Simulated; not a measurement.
# Yb4Ge4Mn4, PBE: a self-consistent calculation at fixed positions

Program: an electronic-structure code (development build), plane waves with its own PAW datasets. The cell is strained, with displaced atoms. It was generated, and needn't be a real material.

## Input

Lengths are in Å, energies in eV and positions fractional. Keys for the starting density, mixing and convergence are left out.

```yaml
crystal:
  lattice:
    - [7.261702, 0.03956, -0.016946]
    - [0.02339, 4.310908, 0.005637]
    - [-0.018691, 0.010516, 7.970108]
  atoms:
    - { symbol: Yb, position: [0.980579, 0.262557, 0.684399] }
    - { symbol: Yb, position: [0.478005, 0.698079, 0.147406] }
    - { symbol: Yb, position: [0.500063, 0.172904, 0.863253] }
    - { symbol: Yb, position: [0.975391, 0.770866, 0.300759] }
    - { symbol: Ge, position: [0.256292, 0.27647, 0.421264] }
    - { symbol: Ge, position: [0.243549, 0.646875, 0.916128] }
    - { symbol: Ge, position: [0.775327, 0.223155, 0.165625] }
    - { symbol: Ge, position: [0.717955, 0.744584, 0.601506] }
    - { symbol: Mn, position: [0.144528, 0.243309, 0.033477] }
    - { symbol: Mn, position: [0.364934, 0.77192, 0.541668] }
    - { symbol: Mn, position: [0.624784, 0.241754, 0.448794] }
    - { symbol: Mn, position: [0.888822, 0.790273, 0.88465] }
kpoints:
  mp_grid: { grid: [3, 4, 3], shift: [0.5, 0.5, 0.5] }
magnetization:
  spin_polarized: false
scf:
  occupations: { method: fermi_dirac }
  lower_state_search: "off"
hamiltonian:
  pseudopotentials: { kind: paw }
  xc: pbe
basis:
  ecutwfc: 420
```

## Result

- Free energy: -87952.7857 eV per cell, -7329.3988 eV per atom (its zero depends on the PAW datasets)
- Energy extrapolated to zero smearing: -87952.2763 eV per cell
- Valence electrons: 212
- k-points at the start of the run: 18
- Spin: not polarised

Electrons near each atom are the smooth valence density's integral over a sphere (radii in Å: Yb 1.40, Ge 1.40, Mn 1.40). The spheres may overlap, only waves up to 11 Å⁻¹ are summed, and the values aren't ionic charges.

| Atom | Electrons |
|---|---|
| Yb 1 | 22.12 |
| Yb 2 | 22.16 |
| Yb 3 | 22.09 |
| Yb 4 | 22.08 |
| Ge 5 | 13.01 |
| Ge 6 | 13.45 |
| Ge 7 | 13.00 |
| Ge 8 | 13.08 |
| Mn 9 | 14.54 |
| Mn 10 | 14.29 |
| Mn 11 | 14.36 |
| Mn 12 | 14.28 |

Long-wave Fourier components of the smooth valence density, as its integral over the cell times exp(-iG·r), in electrons:

| h k l | d, Å | Re | Im |
|---|---|---|---|
| 0 0 1 | 7.970 | 5.34 | 0.78 |
| 1 0 0 | 7.261 | -0.56 | 0.02 |
| 1 0 -1 | 5.380 | -3.81 | -13.5 |
| 1 0 1 | 5.355 | -4.28 | -7.02 |
| 0 1 0 | 4.311 | 2.50 | -1.45 |
| 0 0 2 | 3.985 | 5.97 | 4.82 |
| 0 1 1 | 3.796 | 18.2 | 6.61 |
| 0 1 -1 | 3.787 | -19.1 | -4.34 |
| 1 1 0 | 3.725 | -0.43 | 9.36 |
| 1 -1 0 | 3.689 | -0.70 | 13.7 |
| 2 0 0 | 3.631 | 26.8 | 14.2 |
| 1 0 -2 | 3.500 | -40.2 | -26.6 |
| 1 0 2 | 3.487 | -11.1 | -22.3 |
| 1 1 -1 | 3.374 | -1.98 | 28.2 |

This state isn't known to be the ground state.
